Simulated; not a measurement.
# Pr2O10CsTa3, r2SCAN: a self-consistent calculation at fixed positions

Program: an electronic-structure code (development build), plane waves with its own PAW datasets. The cell is a known structure type with other elements put in, at an estimated volume. It was generated, and needn't be a real material.

## Input

Lengths are in Å, energies in eV and positions fractional. Keys for the starting density, mixing and convergence are left out.

```yaml
crystal:
  lattice:
    - [3.924066, 0.0, 0.0]
    - [0.0, 3.924066, 0.0]
    - [0.0, 0.0, 15.304398]
  atoms:
    - { symbol: Pr, position: [0.5, 0.5, 0.146] }
    - { symbol: Pr, position: [0.5, 0.5, 0.854] }
    - { symbol: O, position: [0.0, 0.0, 0.404] }
    - { symbol: O, position: [0.0, 0.0, 0.596] }
    - { symbol: O, position: [0.0, 0.5, 0.264] }
    - { symbol: O, position: [0.5, 0.0, 0.264] }
    - { symbol: O, position: [0.0, 0.5, 0.736] }
    - { symbol: O, position: [0.5, 0.0, 0.736] }
    - { symbol: O, position: [0.0, 0.5, 0.0] }
    - { symbol: O, position: [0.5, 0.0, 0.0] }
    - { symbol: O, position: [0.0, 0.0, 0.122] }
    - { symbol: O, position: [0.0, 0.0, 0.878] }
    - { symbol: Cs, position: [0.5, 0.5, 0.5] }
    - { symbol: Ta, position: [0.0, 0.0, 0.0] }
    - { symbol: Ta, position: [0.0, 0.0, 0.2835] }
    - { symbol: Ta, position: [0.0, 0.0, 0.7165] }
kpoints:
  mp_grid: { grid: [5, 5, 2], shift: [0.5, 0.5, 0.0] }
magnetization:
  spin_polarized: false
scf:
  occupations: { method: fermi_dirac, width: 0.0343 }
  lower_state_search: standard
hamiltonian:
  pseudopotentials: { kind: paw }
  xc: r2scan
basis:
  ecutwfc: 500
```

## Result

- Free energy: -55121.7004 eV per cell, -3445.1063 eV per atom (its zero depends on the PAW datasets)
- Energy extrapolated to zero smearing: -55121.6179 eV per cell
- Valence electrons: 134
- k-points at the start of the run: 12
- Spin: not polarised

Electrons near each atom are the smooth valence density's integral over a sphere (radii in Å: Pr 1.40, O 0.95, Cs 1.40, Ta 1.40). The spheres may overlap, only waves up to 11 Å⁻¹ are summed, and the values aren't ionic charges.

| Atom | Electrons |
|---|---|
| Pr 1 | 10.38 |
| Pr 2 | 10.38 |
| O 3 | 5.69 |
| O 4 | 5.69 |
| O 5 | 5.84 |
| O 6 | 5.84 |
| O 7 | 5.84 |
| O 8 | 5.84 |
| O 9 | 5.86 |
| O 10 | 5.86 |
| O 11 | 5.82 |
| O 12 | 5.82 |
| Cs 13 | 6.70 |
| Ta 14 | 12.56 |
| Ta 15 | 11.98 |
| Ta 16 | 11.98 |

Long-wave Fourier components of the smooth valence density, as its integral over the cell times exp(-iG·r), in electrons:

| h k l | d, Å | Re | Im |
|---|---|---|---|
| 0 0 1 | 15.304 | 22.4 | 0.00 |
| 0 0 2 | 7.652 | -14.3 | 0.00 |
| 0 0 3 | 5.101 | 10.2 | 0.00 |
| 0 1 0 | 3.924 | 25.7 | 0.00 |
| 1 0 0 | 3.924 | 25.7 | 0.00 |
| 0 0 4 | 3.826 | 22.0 | 0.00 |
| 0 1 1 | 3.801 | -0.97 | 0.00 |
| 0 1 -1 | 3.801 | -0.97 | 0.00 |
| 1 0 1 | 3.801 | -0.97 | 0.00 |
| 1 0 -1 | 3.801 | -0.97 | 0.00 |
| 0 1 2 | 3.492 | -2.55 | 0.00 |
| 0 1 -2 | 3.492 | -2.55 | 0.00 |
| 1 0 2 | 3.492 | -2.55 | 0.00 |
| 1 0 -2 | 3.492 | -2.55 | 0.00 |

This state isn't known to be the ground state.
